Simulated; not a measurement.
# CaMg2Bi2, a composed functional: a self-consistent calculation at fixed positions

Program: an electronic-structure code (development build), plane waves with its own PAW datasets. The cell is a slab in vacuum. It was generated, and needn't be a real material.

## Input

Lengths are in Å, energies in eV and positions fractional. Keys for the starting density, mixing and convergence are left out.

```yaml
crystal:
  lattice:
    - [7.494127, 0.0, 0.0]
    - [-0.085148, -4.786149, 0.0]
    - [0.0, 0.0, 19.79644133]
  atoms:
    - { symbol: Ca, position: [0.985906, 0.597498, 0.5706299] }
    - { symbol: Mg, position: [0.643805, 0.611885, 0.43070551] }
    - { symbol: Mg, position: [0.352398, 0.047561, 0.49434944] }
    - { symbol: Bi, position: [0.242395, 0.583728, 0.4293701] }
    - { symbol: Bi, position: [0.756959, 0.100248, 0.49813478] }
kpoints:
  mp_grid: { grid: [3, 4, 1], shift: [0.0, 0.0, 0.0] }
magnetization:
  spin_polarized: false
scf:
  occupations: { method: fermi_dirac, width: 0.0274 }
  lower_state_search: "off"
hamiltonian:
  pseudopotentials: { kind: paw }
  xc: { exchange: { slater: 0.66, rpw86: 0.34 }, correlation: pbe }
efield:
  axis: 3
  dipole_correction: true
basis:
  ecutwfc: 420
```

## Result

- Free energy: -29898.7634 eV per cell, -5979.7527 eV per atom (its zero depends on the PAW datasets)
- Energy extrapolated to zero smearing: -29898.7630 eV per cell
- Valence electrons: 60
- k-points at the start of the run: 7
- Spin: not polarised

Electrons near each atom are the smooth valence density's integral over a sphere (radii in Å: Ca 1.40, Mg 1.40, Bi 1.40). The spheres may overlap, only waves up to 11 Å⁻¹ are summed, and the values aren't ionic charges.

| Atom | Electrons |
|---|---|
| Ca 1 | 8.33 |
| Mg 2 | 8.80 |
| Mg 3 | 8.87 |
| Bi 4 | 12.90 |
| Bi 5 | 12.95 |

Long-wave Fourier components of the smooth valence density, as its integral over the cell times exp(-iG·r), in electrons:

| h k l | d, Å | Re | Im |
|---|---|---|---|
| 0 0 1 | 19.796 | -55.8 | -6.91 |
| 0 0 2 | 9.898 | 44.6 | 12.1 |
| 1 0 0 | 7.493 | -1.41 | 0.60 |
| 1 0 1 | 7.008 | -1.47 | 4.62 |
| 1 0 -1 | 7.008 | 5.00 | -6.93 |
| 0 0 3 | 6.599 | -29.8 | -14.5 |
| 1 0 2 | 5.974 | 2.74 | -7.63 |
| 1 0 -2 | 5.974 | -8.11 | 12.7 |
| 1 0 3 | 4.952 | -2.17 | 8.22 |
| 1 0 -3 | 4.952 | 9.84 | -16.4 |
| 0 0 4 | 4.949 | 15.0 | 13.9 |
| 0 1 0 | 4.786 | -4.92 | 6.08 |
| 0 1 1 | 4.652 | 5.54 | -0.76 |
| 0 1 -1 | 4.652 | 0.11 | -8.50 |

This state isn't known to be the ground state.
